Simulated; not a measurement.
# Cr4Sn7, PBE: a self-consistent calculation at fixed positions

Program: an electronic-structure code (development build), plane waves with its own PAW datasets. The cell is a crystal's, with a point defect. It was generated, and needn't be a real material.

## Input

Lengths are in Å, energies in eV and positions fractional. Keys for the starting density, mixing and convergence are left out.

```yaml
crystal:
  lattice:
    - [-0.004615, 5.524618, -0.011323]
    - [0.015344, -2.781587, 9.436931]
    - [4.809704, 2.758298, 0.000993]
  atoms:
    - { symbol: Cr, position: [0.095473, 0.228138, 0.011855] }
    - { symbol: Cr, position: [0.855412, 0.72628, 0.991351] }
    - { symbol: Cr, position: [0.162284, 0.235001, 0.473937] }
    - { symbol: Cr, position: [0.345221, 0.756611, 0.536837] }
    - { symbol: Sn, position: [0.408939, 0.86174, 0.027765] }
    - { symbol: Sn, position: [0.565013, 0.173566, 0.016882] }
    - { symbol: Sn, position: [0.765716, 0.64573, 0.523573] }
    - { symbol: Sn, position: [0.673552, 0.30741, 0.480125] }
    - { symbol: Sn, position: [0.802853, 0.98947, 0.350767] }
    - { symbol: Sn, position: [0.438375, 0.526513, 0.194456] }
    - { symbol: Sn, position: [0.079803, 0.483218, 0.77945] }
kpoints:
  mp_grid: { grid: [4, 2, 4], shift: [0.5, 0.5, 0.5] }
magnetization:
  spin_polarized: false
scf:
  occupations: { method: fermi_dirac }
  lower_state_search: "off"
hamiltonian:
  pseudopotentials: { kind: paw }
  xc: pbe
basis:
  ecutwfc: 420
```

## Result

- Free energy: -55674.1842 eV per cell, -5061.2895 eV per atom (its zero depends on the PAW datasets)
- Energy extrapolated to zero smearing: -55673.9375 eV per cell
- Valence electrons: 154
- k-points at the start of the run: 16
- Spin: not polarised

Electrons near each atom are the smooth valence density's integral over a sphere (radii in Å: Cr 1.40, Sn 1.40). The spheres may overlap, only waves up to 11 Å⁻¹ are summed, and the values aren't ionic charges.

| Atom | Electrons |
|---|---|
| Cr 1 | 13.17 |
| Cr 2 | 13.31 |
| Cr 3 | 13.26 |
| Cr 4 | 13.23 |
| Sn 5 | 12.17 |
| Sn 6 | 12.36 |
| Sn 7 | 12.23 |
| Sn 8 | 12.30 |
| Sn 9 | 12.20 |
| Sn 10 | 12.36 |
| Sn 11 | 12.26 |

Long-wave Fourier components of the smooth valence density, as its integral over the cell times exp(-iG·r), in electrons:

| h k l | d, Å | Re | Im |
|---|---|---|---|
| 0 1 0 | 9.431 | -9.27 | -1.79 |
| 0 0 1 | 4.812 | -0.33 | -10.6 |
| 0 2 0 | 4.716 | -33.0 | -9.24 |
| 1 -1 0 | 4.652 | 2.88 | 14.1 |
| 1 -1 1 | 4.643 | 2.76 | -22.2 |
| 1 0 0 | 4.641 | -3.62 | 2.76 |
| 1 0 1 | 4.638 | 6.63 | 8.25 |
| 0 1 1 | 4.291 | 3.38 | -11.0 |
| 0 1 -1 | 4.282 | 12.8 | 11.5 |
| 1 -2 0 | 3.822 | -12.3 | 11.7 |
| 1 -2 1 | 3.813 | -14.2 | -10.7 |
| 1 1 1 | 3.805 | -11.8 | -10.4 |
| 1 1 0 | 3.804 | -11.6 | -5.95 |
| 0 2 1 | 3.373 | 0.47 | -7.60 |

This state isn't known to be the ground state.
